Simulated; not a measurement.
# Cs3S2O8H, a composed functional: a self-consistent calculation at fixed positions

Program: an electronic-structure code (development build), plane waves with its own PAW datasets. The cell is a known structure type with other elements put in, then strained and with its atoms displaced. It was generated, and needn't be a real material.

## Input

Lengths are in Å, energies in eV and positions fractional. Keys for the starting density, mixing and convergence are left out.

```yaml
crystal:
  lattice:
    - [5.212231, 3.189744, 0.066218]
    - [5.263059, -3.276431, -0.14502]
    - [3.154012, -0.283817, -7.707412]
  atoms:
    - { symbol: Cs, position: [0.997783, 0.00776, 0.996111] }
    - { symbol: Cs, position: [0.212814, 0.178966, 0.394631] }
    - { symbol: Cs, position: [0.780454, 0.811568, 0.620032] }
    - { symbol: S, position: [0.434397, 0.431467, 0.771438] }
    - { symbol: S, position: [0.574008, 0.571687, 0.24175] }
    - { symbol: O, position: [0.707599, 0.264838, 0.305829] }
    - { symbol: O, position: [0.717263, 0.309803, 0.679124] }
    - { symbol: O, position: [0.3177, 0.738156, 0.685436] }
    - { symbol: O, position: [0.278459, 0.699733, 0.301893] }
    - { symbol: O, position: [0.388782, 0.401538, 0.986283] }
    - { symbol: O, position: [0.608204, 0.604922, 0.027154] }
    - { symbol: O, position: [0.276788, 0.31877, 0.730585] }
    - { symbol: O, position: [0.71433, 0.713582, 0.269862] }
    - { symbol: H, position: [0.506117, 0.484693, 0.001578] }
kpoints:
  mp_grid: { grid: [4, 4, 3], shift: [0.5, 0.5, 0.5] }
magnetization:
  spin_polarized: false
scf:
  occupations: { method: fermi_dirac }
  lower_state_search: "off"
hamiltonian:
  pseudopotentials: { kind: paw }
  xc: { exchange: r2scan, correlation: pbe }
total_charge: -1
basis:
  ecutwfc: 500
```

## Result

- Free energy: -23425.8357 eV per cell, -1673.2740 eV per atom (its zero depends on the PAW datasets)
- Energy extrapolated to zero smearing: -23425.7637 eV per cell
- Valence electrons: 89
- k-points at the start of the run: 24
- Spin: not polarised

Electrons near each atom are the smooth valence density's integral over a sphere (radii in Å: Cs 1.40, S 1.32, O 0.95, H 0.66). The spheres may overlap, only waves up to 11 Å⁻¹ are summed, and the values aren't ionic charges.

| Atom | Electrons |
|---|---|
| Cs 1 | 6.73 |
| Cs 2 | 6.73 |
| Cs 3 | 6.74 |
| S 4 | 7.70 |
| S 5 | 7.68 |
| O 6 | 5.75 |
| O 7 | 5.77 |
| O 8 | 5.76 |
| O 9 | 5.77 |
| O 10 | 5.88 |
| O 11 | 5.82 |
| O 12 | 5.81 |
| O 13 | 5.79 |
| H 14 | 0.91 |

Long-wave Fourier components of the smooth valence density, as its integral over the cell times exp(-iG·r), in electrons:

| h k l | d, Å | Re | Im |
|---|---|---|---|
| 0 0 1 | 7.671 | -0.67 | -0.20 |
| 1 0 0 | 5.394 | -16.5 | 0.50 |
| 0 1 0 | 5.342 | -14.7 | 0.51 |
| 0 1 1 | 5.066 | 1.34 | -0.64 |
| 1 1 1 | 5.063 | -3.34 | 0.68 |
| 1 1 0 | 4.832 | 16.9 | -1.25 |
| 1 0 1 | 4.787 | 3.89 | -0.43 |
| 1 0 -1 | 4.113 | -11.0 | -0.14 |
| 0 1 -1 | 3.919 | -12.6 | 0.75 |
| 0 0 2 | 3.836 | -14.5 | -1.50 |
| 1 1 2 | 3.801 | -3.26 | -0.81 |
| 0 1 2 | 3.607 | 15.0 | -0.48 |
| 1 1 -1 | 3.522 | 15.5 | 1.31 |
| 1 0 2 | 3.393 | 13.7 | 0.72 |

This state isn't known to be the ground state.
